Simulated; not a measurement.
# CoO3Ba, PBE +U: a self-consistent calculation at fixed positions

Program: an electronic-structure code (development build), plane waves with its own PAW datasets. The cell is a known structure type with other elements put in, at an estimated volume. It was generated, and needn't be a real material.

## Input

Lengths are in Å, energies in eV and positions fractional. Keys for the starting density, mixing and convergence are left out.

```yaml
crystal:
  lattice:
    - [3.88963401, 0.0, 0.0]
    - [0.0, 3.88963401, 0.0]
    - [0.0, 0.0, 3.88963401]
  symmetry: { detect: false, time_reversal: true }
  atoms:
    - { symbol: Co, position: [0.0, 0.0, 0.0], spin: 3.0 }
    - { symbol: O, position: [0.5, 0.0, 0.0] }
    - { symbol: O, position: [0.0, 0.5, 0.0] }
    - { symbol: O, position: [0.0, 0.0, 0.5] }
    - { symbol: Ba, position: [0.5, 0.5, 0.5] }
kpoints:
  mp_grid: { grid: [5, 5, 5], shift: [0.0, 0.0, 0.0] }
magnetization:
  spin_polarized: true
scf:
  occupations: { method: fermi_dirac }
hamiltonian:
  pseudopotentials: { kind: paw }
  xc: pbe
  hubbard:
    sites: [{ species: Co, l: d, u_eff: 3.37 }]
    projectors: all-electron-ortho-atomic
basis:
  ecutwfc: 420
```

## Result

- Free energy: -12776.3474 eV per cell, -2555.2695 eV per atom (its zero depends on the PAW datasets)
- Energy extrapolated to zero smearing: -12776.2971 eV per cell
- Valence electrons: 45
- k-points at the start of the run: 63
- Spin: collinear
- Total spin moment of the cell: about 2.1 μB

Electrons near each atom are the smooth valence density's integral over a sphere (radii in Å: Co 1.39, O 0.95, Ba 1.40). The spheres may overlap, only waves up to 11 Å⁻¹ are summed, and the values aren't ionic charges. The spin moments are the program's own, from other spheres that don't overlap.

| Atom | Electrons | Spin moment, μB |
|---|---|---|
| Co 1 | 17.41 | 1.94 |
| O 2 | 5.63 | 0.01 |
| O 3 | 5.63 | 0.01 |
| O 4 | 5.63 | 0.01 |
| Ba 5 | 7.49 | 0.02 |

Eigenvalues of the Hubbard occupation matrices (spin up; spin down):

- Co 1 3d: 0.79 0.80 1.00 1.00 1.00; 0.22 0.28 0.28 0.86 0.93

Long-wave Fourier components of the smooth valence density, as the integral over the cell of the density times exp(-iG·r), in electrons:

| h k l | d, Å | Re | Im |
|---|---|---|---|
| 0 0 1 | 3.890 | 13.7 | 0.00 |
| 0 1 0 | 3.890 | 13.7 | 0.00 |
| 1 0 0 | 3.890 | 13.7 | 0.00 |
| 0 1 1 | 2.750 | 10.5 | 0.00 |
| 0 1 -1 | 2.750 | 10.5 | 0.00 |
| 1 0 1 | 2.750 | 10.4 | 0.00 |
| 1 0 -1 | 2.750 | 10.5 | 0.00 |
| 1 1 0 | 2.750 | 10.5 | 0.00 |
| 1 -1 0 | 2.750 | 10.5 | 0.00 |
| 1 1 1 | 2.246 | -1.66 | 0.00 |
| 1 1 -1 | 2.246 | -1.63 | 0.00 |
| 1 -1 1 | 2.246 | -1.66 | 0.00 |
| 1 -1 -1 | 2.246 | -1.63 | 0.00 |
| 0 0 2 | 1.945 | 18.7 | 0.00 |

A later search on this cell and these settings reached a state 1.5 meV per atom lower, so the state above isn't the ground state.
